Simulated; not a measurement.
# Eu2Au2In8, PBE: a self-consistent calculation at fixed positions

Program: an electronic-structure code (development build), plane waves with its own PAW datasets. The cell is strained, with displaced atoms. It was generated, and needn't be a real material.

## Input

Lengths are in Å, energies in eV and positions fractional. Keys for the starting density, mixing and convergence are left out.

```yaml
crystal:
  lattice:
    - [4.635973, 0.064507, 0.002369]
    - [2.198677, -8.418231, 0.116438]
    - [-0.003879, 0.102048, -7.49775]
  atoms:
    - { symbol: Eu, position: [0.379213, 0.252428, 0.745323] }
    - { symbol: Eu, position: [0.610523, 0.748744, 0.246166] }
    - { symbol: Au, position: [0.718296, 0.546998, 0.745256] }
    - { symbol: Au, position: [0.27024, 0.447197, 0.256774] }
    - { symbol: In, position: [0.182981, 0.653094, 0.953546] }
    - { symbol: In, position: [0.828799, 0.352401, 0.443608] }
    - { symbol: In, position: [0.832617, 0.356947, 0.056499] }
    - { symbol: In, position: [0.182508, 0.638672, 0.548044] }
    - { symbol: In, position: [0.553093, 0.872834, 0.745652] }
    - { symbol: In, position: [0.428652, 0.124407, 0.246164] }
    - { symbol: In, position: [0.996814, 0.005972, 0.007441] }
    - { symbol: In, position: [0.008639, 0.998217, 0.489302] }
kpoints:
  mp_grid: { grid: [4, 2, 3], shift: [0.0, 0.0, 0.0] }
magnetization:
  spin_polarized: false
scf:
  occupations: { method: fermi_dirac }
  lower_state_search: "off"
hamiltonian:
  pseudopotentials: { kind: paw }
  xc: pbe
basis:
  ecutwfc: 420
```

## Result

- Free energy: -88605.4624 eV per cell, -7383.7885 eV per atom (its zero depends on the PAW datasets)
- Energy extrapolated to zero smearing: -88604.5464 eV per cell
- Valence electrons: 176
- k-points at the start of the run: 14
- Spin: not polarised

Electrons near each atom are the smooth valence density's integral over a sphere (radii in Å: Eu 1.40, Au 1.40, In 1.40). The spheres may overlap, only waves up to 11 Å⁻¹ are summed, and the values aren't ionic charges.

| Atom | Electrons |
|---|---|
| Eu 1 | 14.72 |
| Eu 2 | 14.74 |
| Au 3 | 17.93 |
| Au 4 | 17.98 |
| In 5 | 11.50 |
| In 6 | 11.56 |
| In 7 | 11.53 |
| In 8 | 11.54 |
| In 9 | 11.47 |
| In 10 | 11.51 |
| In 11 | 11.44 |
| In 12 | 11.43 |

Long-wave Fourier components of the smooth valence density, as its integral over the cell times exp(-iG·r), in electrons:

| h k l | d, Å | Re | Im |
|---|---|---|---|
| 0 1 0 | 8.446 | -22.6 | -0.74 |
| 0 0 1 | 7.496 | -1.34 | -2.61 |
| 0 1 -1 | 5.684 | 10.2 | 1.62 |
| 0 1 1 | 5.532 | -6.96 | -0.24 |
| 1 0 0 | 4.502 | -4.60 | -2.93 |
| 1 1 0 | 4.438 | -2.28 | -3.29 |
| 0 2 0 | 4.223 | 8.60 | 0.65 |
| 1 0 1 | 3.869 | -8.49 | -1.85 |
| 1 0 -1 | 3.849 | 9.30 | 3.77 |
| 1 1 -1 | 3.833 | -6.21 | -1.22 |
| 1 1 1 | 3.804 | 7.31 | -0.31 |
| 0 0 2 | 3.748 | -22.0 | -1.60 |
| 0 2 -1 | 3.723 | -10.5 | -0.50 |
| 0 2 1 | 3.637 | 6.86 | -1.44 |

This state isn't known to be the ground state.
